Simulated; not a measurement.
# Al2SiCMg, PBE: a self-consistent calculation at fixed positions

Program: an electronic-structure code (development build), plane waves with its own PAW datasets. The cell is a crystal's, with a point defect. It was generated, and needn't be a real material.

## Input

Lengths are in Å, energies in eV and positions fractional. Keys for the starting density, mixing and convergence are left out.

```yaml
crystal:
  lattice:
    - [3.486891, 0.0263, 0.033347]
    - [-1.720669, 2.996443, 0.043204]
    - [0.057441, 0.119097, 5.803158]
  atoms:
    - { symbol: Al, position: [0.301103, 0.718053, 0.38211] }
    - { symbol: Al, position: [0.674268, 0.309248, 0.602381] }
    - { symbol: Si, position: [0.364488, 0.713452, 0.719425] }
    - { symbol: C, position: [0.605601, 0.366967, 0.223679] }
    - { symbol: Mg, position: [0.980735, 0.986593, 0.999897] }
kpoints:
  mp_grid: { grid: [6, 6, 3], shift: [0.5, 0.5, 0.0] }
magnetization:
  spin_polarized: false
scf:
  occupations: { method: fermi_dirac }
  lower_state_search: "off"
hamiltonian:
  pseudopotentials: { kind: paw }
  xc: pbe
basis:
  ecutwfc: 420
```

## Result

- Free energy: -3879.2058 eV per cell, -775.8412 eV per atom (its zero depends on the PAW datasets)
- Energy extrapolated to zero smearing: -3879.1972 eV per cell
- Valence electrons: 24
- k-points at the start of the run: 54
- Spin: not polarised

Electrons near each atom are the smooth valence density's integral over a sphere (radii in Å: Al 1.40, Si 1.40, C 1.06, Mg 1.40). The spheres may overlap, only waves up to 11 Å⁻¹ are summed, and the values aren't ionic charges.

| Atom | Electrons |
|---|---|
| Al 1 | 3.15 |
| Al 2 | 3.50 |
| Si 3 | 4.60 |
| C 4 | 3.74 |
| Mg 5 | 9.27 |

Long-wave Fourier components of the smooth valence density, as its integral over the cell times exp(-iG·r), in electrons:

| h k l | d, Å | Re | Im |
|---|---|---|---|
| 0 0 1 | 5.799 | 5.82 | -0.73 |
| 1 0 0 | 3.035 | 3.76 | 1.42 |
| 0 1 0 | 3.007 | 4.87 | 0.02 |
| 1 -1 0 | 2.997 | 5.64 | -1.36 |
| 0 0 2 | 2.899 | 3.98 | -1.36 |
| 1 0 1 | 2.731 | 8.49 | 2.31 |
| 0 1 1 | 2.715 | 4.63 | 1.32 |
| 1 -1 -1 | 2.667 | 9.80 | 0.41 |
| 1 -1 1 | 2.659 | 4.76 | -0.88 |
| 1 0 -1 | 2.649 | 5.16 | 0.16 |
| 0 1 -1 | 2.627 | 8.54 | -1.12 |
| 1 0 2 | 2.136 | 7.13 | 0.45 |
| 0 1 2 | 2.131 | 6.76 | 1.72 |
| 1 -1 -2 | 2.088 | 5.99 | 1.28 |

This state isn't known to be the ground state.
